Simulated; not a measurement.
# Ce2BiO2, PBE: a self-consistent calculation at fixed positions

Program: an electronic-structure code (development build), plane waves with its own PAW datasets. The cell matches entry 2106025 of the Crystallography Open Database, at 1.038 times its volume per atom.

## Input

Lengths are in Å, energies in eV and positions fractional. Keys for the starting density, mixing and convergence are left out.

```yaml
crystal:
  lattice:
    - [0.0, 4.084815, 0.0]
    - [4.084815, 0.0, 0.0]
    - [2.042407, 2.042407, -6.954514]
  atoms:
    - { symbol: Ce, position: [0.344, 0.344, 0.312] }
    - { symbol: Ce, position: [0.656, 0.656, 0.688] }
    - { symbol: Bi, position: [0.0, 0.0, 0.0] }
    - { symbol: O, position: [0.25, 0.75, 0.5] }
    - { symbol: O, position: [0.75, 0.25, 0.5] }
kpoints:
  mp_grid: { grid: [5, 5, 3], shift: [0.5, 0.5, 0.5] }
magnetization:
  spin_polarized: false
scf:
  occupations: { method: fermi_dirac }
  lower_state_search: "off"
hamiltonian:
  pseudopotentials: { kind: paw }
  xc: pbe
basis:
  ecutwfc: 420
```

## Result

- Free energy: -26690.3853 eV per cell, -5338.0771 eV per atom (its zero depends on the PAW datasets)
- Energy extrapolated to zero smearing: -26690.1796 eV per cell
- Valence electrons: 51
- k-points at the start of the run: 24
- Spin: not polarised

Electrons near each atom are the smooth valence density's integral over a sphere (radii in Å: Ce 1.40, Bi 1.40, O 0.95). The spheres may overlap, only waves up to 11 Å⁻¹ are summed, and the values aren't ionic charges.

| Atom | Electrons |
|---|---|
| Ce 1 | 9.26 |
| Ce 2 | 9.26 |
| Bi 3 | 12.90 |
| O 4 | 5.64 |
| O 5 | 5.64 |

Long-wave Fourier components of the smooth valence density, as its integral over the cell times exp(-iG·r), in electrons:

| h k l | d, Å | Re | Im |
|---|---|---|---|
| 0 0 1 | 6.955 | -5.71 | 0.00 |
| 0 1 0 | 3.919 | 2.85 | 0.00 |
| 0 1 1 | 3.919 | 2.85 | 0.00 |
| 1 0 0 | 3.919 | 2.85 | 0.00 |
| 1 0 1 | 3.919 | 2.85 | 0.00 |
| 0 0 2 | 3.477 | 10.9 | 0.00 |
| 0 1 2 | 3.065 | 17.4 | 0.00 |
| 1 0 -1 | 3.065 | 17.4 | 0.00 |
| 0 1 -1 | 3.065 | 17.4 | 0.00 |
| 1 0 2 | 3.065 | 17.4 | 0.00 |
| 1 1 1 | 2.888 | 7.29 | 0.00 |
| 1 -1 0 | 2.888 | 7.29 | 0.00 |
| 1 1 0 | 2.667 | 12.3 | 0.00 |
| 1 1 2 | 2.667 | 12.3 | 0.00 |

This state isn't known to be the ground state.
